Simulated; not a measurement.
# Br2F8O4Si2, PBEsol: a self-consistent calculation at fixed positions

Program: an electronic-structure code (development build), plane waves with its own PAW datasets. The cell is a crystal's, with a point defect. It was generated, and needn't be a real material.

## Input

Lengths are in Å, energies in eV and positions fractional. Keys for the starting density, mixing and convergence are left out.

```yaml
crystal:
  lattice:
    - [3.13314, 4.649321, 0.095638]
    - [2.922385, -4.514717, -0.099564]
    - [1.465894, -0.181051, -10.082534]
  atoms:
    - { symbol: Br, position: [0.914955, 0.066959, 0.752603] }
    - { symbol: Br, position: [0.062061, 0.918744, 0.246387] }
    - { symbol: F, position: [0.325762, 0.214015, 0.929545] }
    - { symbol: F, position: [0.201772, 0.308504, 0.439692] }
    - { symbol: O, position: [0.714675, 0.114879, 0.678342] }
    - { symbol: O, position: [0.112138, 0.724174, 0.178512] }
    - { symbol: Si, position: [0.569532, 0.687569, 0.946606] }
    - { symbol: F, position: [0.692287, 0.569304, 0.433467] }
    - { symbol: F, position: [0.52796, 0.374445, 0.13459] }
    - { symbol: F, position: [0.387914, 0.522132, 0.628929] }
    - { symbol: F, position: [0.819947, 0.420711, 0.923486] }
    - { symbol: F, position: [0.41698, 0.805073, 0.433542] }
    - { symbol: F, position: [0.561983, 0.415628, 0.982768] }
    - { symbol: Si, position: [0.41386, 0.548321, 0.488814] }
    - { symbol: O, position: [0.040746, 0.885705, 0.706496] }
    - { symbol: O, position: [0.890264, 0.038252, 0.203902] }
kpoints:
  mp_grid: { grid: [4, 4, 2], shift: [0.0, 0.0, 0.5] }
magnetization:
  spin_polarized: false
scf:
  occupations: { method: fermi_dirac }
  lower_state_search: "off"
hamiltonian:
  pseudopotentials: { kind: paw }
  xc: pbesol
basis:
  ecutwfc: 420
```

## Result

- Free energy: -15331.4950 eV per cell, -958.2184 eV per atom (its zero depends on the PAW datasets)
- Energy extrapolated to zero smearing: -15331.3525 eV per cell
- Valence electrons: 102
- k-points at the start of the run: 16
- Spin: not polarised

Electrons near each atom are the smooth valence density's integral over a sphere (radii in Å: Br 1.40, F 0.96, O 0.95, Si 1.40). The spheres may overlap, only waves up to 11 Å⁻¹ are summed, and the values aren't ionic charges.

| Atom | Electrons |
|---|---|
| Br 1 | 9.01 |
| Br 2 | 9.74 |
| F 3 | 6.69 |
| F 4 | 6.83 |
| O 5 | 5.93 |
| O 6 | 5.98 |
| Si 7 | 4.95 |
| F 8 | 6.80 |
| F 9 | 6.68 |
| F 10 | 6.91 |
| F 11 | 6.67 |
| F 12 | 6.91 |
| F 13 | 7.18 |
| Si 14 | 11.03 |
| O 15 | 5.86 |
| O 16 | 6.00 |

Long-wave Fourier components of the smooth valence density, as its integral over the cell times exp(-iG·r), in electrons:

| h k l | d, Å | Re | Im |
|---|---|---|---|
| 0 0 1 | 10.075 | 0.28 | -0.43 |
| 1 0 0 | 5.130 | -6.39 | 0.42 |
| 0 0 2 | 5.037 | 4.71 | 0.23 |
| 0 1 0 | 4.897 | -8.49 | -6.45 |
| 1 0 1 | 4.771 | -4.58 | 7.07 |
| 0 1 1 | 4.673 | 5.70 | -11.6 |
| 1 -1 0 | 4.575 | 21.5 | -7.07 |
| 1 0 -1 | 4.395 | 5.87 | 9.33 |
| 1 -1 -1 | 4.234 | 5.36 | -20.5 |
| 0 1 -1 | 4.177 | -10.5 | -15.4 |
| 1 -1 1 | 4.101 | -7.07 | -23.1 |
| 1 0 2 | 3.791 | -25.5 | -6.44 |
| 0 1 2 | 3.791 | -24.0 | -13.3 |
| 1 -1 -2 | 3.461 | 0.81 | -3.69 |

This state isn't known to be the ground state.
